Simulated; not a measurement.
# Y4Ge8Li4, r2SCAN: a self-consistent calculation at fixed positions

Program: an electronic-structure code (development build), plane waves with its own PAW datasets. The cell is a known structure type with other elements put in, then strained and with its atoms displaced. It was generated, and needn't be a real material.

## Input

Lengths are in Å, energies in eV and positions fractional. Keys for the starting density, mixing and convergence are left out.

```yaml
crystal:
  lattice:
    - [8.250681, -0.188004, 0.052901]
    - [-0.091939, 3.942584, 0.074075]
    - [0.070126, 0.200796, 10.777774]
  atoms:
    - { symbol: "Y", position: [0.164857, 0.321712, 0.353799] }
    - { symbol: "Y", position: [0.321443, 0.767827, 0.857585] }
    - { symbol: "Y", position: [0.648617, 0.271975, 0.110687] }
    - { symbol: "Y", position: [0.904213, 0.767198, 0.67404] }
    - { symbol: Ge, position: [0.146296, 0.273356, 0.709432] }
    - { symbol: Ge, position: [0.352622, 0.778641, 0.196132] }
    - { symbol: Ge, position: [0.611173, 0.323049, 0.841054] }
    - { symbol: Ge, position: [0.811836, 0.727597, 0.303818] }
    - { symbol: Ge, position: [0.222605, 0.222215, 0.073486] }
    - { symbol: Ge, position: [0.288065, 0.724655, 0.56245] }
    - { symbol: Ge, position: [0.724656, 0.262423, 0.465459] }
    - { symbol: Ge, position: [0.749626, 0.774619, 0.944701] }
    - { symbol: Li, position: [0.490534, 0.298894, 0.626413] }
    - { symbol: Li, position: [0.021403, 0.786792, 0.105516] }
    - { symbol: Li, position: [0.019834, 0.225109, 0.908051] }
    - { symbol: Li, position: [0.522038, 0.792523, 0.370251] }
kpoints:
  mp_grid: { grid: [3, 5, 2], shift: [0.0, 0.5, 0.0] }
magnetization:
  spin_polarized: false
scf:
  occupations: { method: fermi_dirac }
  lower_state_search: "off"
hamiltonian:
  pseudopotentials: { kind: paw }
  xc: r2scan
basis:
  ecutwfc: 500
```

## Result

- Free energy: -50690.1711 eV per cell, -3168.1357 eV per atom (its zero depends on the PAW datasets)
- Energy extrapolated to zero smearing: -50690.0698 eV per cell
- Valence electrons: 168
- k-points at the start of the run: 16
- Spin: not polarised

Electrons near each atom are the smooth valence density's integral over a sphere (radii in Å: Y 1.40, Ge 1.40, Li 1.40). The spheres may overlap, only waves up to 11 Å⁻¹ are summed, and the values aren't ionic charges.

| Atom | Electrons |
|---|---|
| Y 1 | 8.76 |
| Y 2 | 8.83 |
| Y 3 | 8.83 |
| Y 4 | 8.75 |
| Ge 5 | 13.14 |
| Ge 6 | 13.02 |
| Ge 7 | 13.02 |
| Ge 8 | 12.83 |
| Ge 9 | 13.03 |
| Ge 10 | 12.89 |
| Ge 11 | 12.80 |
| Ge 12 | 13.12 |
| Li 13 | 2.82 |
| Li 14 | 2.79 |
| Li 15 | 2.90 |
| Li 16 | 2.88 |

Long-wave Fourier components of the smooth valence density, as its integral over the cell times exp(-iG·r), in electrons:

| h k l | d, Å | Re | Im |
|---|---|---|---|
| 0 0 1 | 10.771 | 7.05 | 1.94 |
| 1 0 0 | 8.243 | -5.08 | -4.26 |
| 1 0 1 | 6.592 | -7.09 | 5.23 |
| 1 0 -1 | 6.502 | -12.3 | -1.70 |
| 0 0 2 | 5.386 | -4.28 | 0.78 |
| 1 0 2 | 4.538 | -37.8 | 4.88 |
| 1 0 -2 | 4.480 | 25.7 | 15.0 |
| 2 0 0 | 4.122 | -53.6 | -7.93 |
| 0 1 0 | 3.937 | -6.74 | 1.63 |
| 2 0 1 | 3.868 | 13.4 | 2.42 |
| 2 0 -1 | 3.831 | -13.2 | -19.6 |
| 0 1 1 | 3.744 | 16.6 | -5.61 |
| 0 1 -1 | 3.654 | -3.75 | 1.90 |
| 1 -1 0 | 3.619 | 4.07 | -1.80 |

This state isn't known to be the ground state.
